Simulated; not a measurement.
# RbH, PBE: a self-consistent calculation at fixed positions

Program: an electronic-structure code (development build), plane waves with its own PAW datasets. The cell matches entry 4106785 of the Crystallography Open Database, at 1.033 times its volume per atom.

## Input

Lengths are in Å, energies in eV and positions fractional. Keys for the starting density, mixing and convergence are left out.

```yaml
crystal:
  lattice:
    - [0.0, 3.045721, 3.045721]
    - [3.045721, 0.0, 3.045721]
    - [3.045721, 3.045721, 0.0]
  atoms:
    - { symbol: Rb, position: [0.0, 0.0, 0.0] }
    - { symbol: H, position: [0.5, 0.5, 0.5] }
kpoints:
  mp_grid: { grid: [5, 5, 5], shift: [0.0, 0.0, 0.0] }
magnetization:
  spin_polarized: false
scf:
  occupations: { method: cold, width: 0.0149 }
  lower_state_search: "off"
hamiltonian:
  pseudopotentials: { kind: paw }
  xc: pbe
basis:
  ecutwfc: 420
```

## Result

- Free energy: -3283.5413 eV per cell, -1641.7707 eV per atom (its zero depends on the PAW datasets)
- Energy extrapolated to zero smearing: -3283.5413 eV per cell
- Valence electrons: 10
- k-points at the start of the run: 10
- Spin: not polarised

Electrons near each atom are the smooth valence density's integral over a sphere (radii in Å: Rb 1.40, H 0.66). The spheres may overlap, only waves up to 11 Å⁻¹ are summed, and the values aren't ionic charges.

| Atom | Electrons |
|---|---|
| Rb 1 | 7.45 |
| H 2 | 0.59 |

Long-wave Fourier components of the smooth valence density, as its integral over the cell times exp(-iG·r), in electrons:

| h k l | d, Å | Re | Im |
|---|---|---|---|
| 0 0 1 | 3.517 | 4.03 | 0.00 |
| 0 1 0 | 3.517 | 4.03 | 0.00 |
| 1 0 0 | 3.517 | 4.03 | 0.00 |
| 1 1 1 | 3.517 | 4.03 | 0.00 |
| 0 1 1 | 3.046 | 5.14 | 0.00 |
| 1 0 1 | 3.046 | 5.14 | 0.00 |
| 1 1 0 | 3.046 | 5.14 | 0.00 |
| 0 1 -1 | 2.154 | 2.76 | 0.00 |
| 1 0 -1 | 2.154 | 2.76 | 0.00 |
| 1 1 2 | 2.154 | 2.76 | 0.00 |
| 1 2 1 | 2.154 | 2.76 | 0.00 |
| 1 -1 0 | 2.154 | 2.76 | 0.00 |
| 2 1 1 | 2.154 | 2.76 | 0.00 |
| 0 1 2 | 1.837 | 1.02 | 0.00 |

This state isn't known to be the ground state.
